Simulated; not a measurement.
# La2O3, a composed functional: a self-consistent calculation at fixed positions

Program: an electronic-structure code (development build), plane waves with its own PAW datasets. The cell is strained, with displaced atoms. It was generated, and needn't be a real material.

## Input

Lengths are in Å, energies in eV and positions fractional. Keys for the starting density, mixing and convergence are left out.

```yaml
crystal:
  lattice:
    - [4.017332, 0.01495, -0.016089]
    - [-1.995719, 3.484402, 0.017509]
    - [-0.025055, 0.017019, 6.209432]
  atoms:
    - { symbol: La, position: [0.334637, 0.669326, 0.249309] }
    - { symbol: La, position: [0.666787, 0.329629, 0.759061] }
    - { symbol: O, position: [0.247533, 0.244801, 0.003452] }
    - { symbol: O, position: [0.746577, 0.985266, 0.996798] }
    - { symbol: O, position: [0.003907, 0.752855, 0.998769] }
kpoints:
  mp_grid: { grid: [3, 3, 2], shift: [0, 0, 0] }
magnetization:
  spin_polarized: false
scf:
  occupations: { method: fermi_dirac }
hamiltonian:
  pseudopotentials: { kind: paw }
  xc:
    exchange: pbe
    correlation: pbe
    exx: { coeff: 0.278, omega: 0.164 }
basis:
  ecutwfc: 420
```

## Result

The hybrid ran on the mesh above. Its free energy and density were then corrected to a 5×5×3 mesh, by adding the change that a PBE run showed between the two meshes.

- Free energy: -14206.0444 eV per cell, -2841.2089 eV per atom (its zero depends on the PAW datasets)
- Valence electrons: 40
- k-points at the start of the run: 10
- Spin: not polarised

Electrons near each atom are the smooth valence density's integral over a sphere (radii in Å: La 1.40, O 0.95). The spheres may overlap, only waves up to 11 Å⁻¹ are summed, and the values aren't ionic charges.

| Atom | Electrons |
|---|---|
| La 1 | 8.50 |
| La 2 | 8.54 |
| O 3 | 5.77 |
| O 4 | 5.78 |
| O 5 | 5.77 |

Long-wave Fourier components of the smooth valence density, as its integral over the cell times exp(-iG·r), in electrons:

| h k l | d, Å | Re | Im |
|---|---|---|---|
| 0 0 1 | 6.209 | 17.5 | 0.03 |
| 1 0 0 | 3.493 | -0.42 | -0.10 |
| 0 1 0 | 3.492 | 0.08 | 0.39 |
| 1 -1 0 | 3.471 | -0.13 | -0.05 |
| 0 0 2 | 3.105 | 5.41 | 0.50 |
| 0 1 1 | 3.051 | 11.5 | 0.32 |
| 1 0 -1 | 3.050 | 11.5 | 0.00 |
| 1 -1 -1 | 3.042 | -2.66 | -0.09 |
| 1 0 1 | 3.039 | -3.30 | 0.13 |
| 0 1 -1 | 3.036 | -2.78 | 0.09 |
| 1 -1 1 | 3.017 | 11.4 | -0.38 |
| 0 1 2 | 2.326 | 5.80 | 0.34 |
| 1 0 -2 | 2.326 | 6.23 | -0.01 |
| 1 -1 -2 | 2.325 | 6.06 | 0.20 |

This state isn't known to be the ground state.
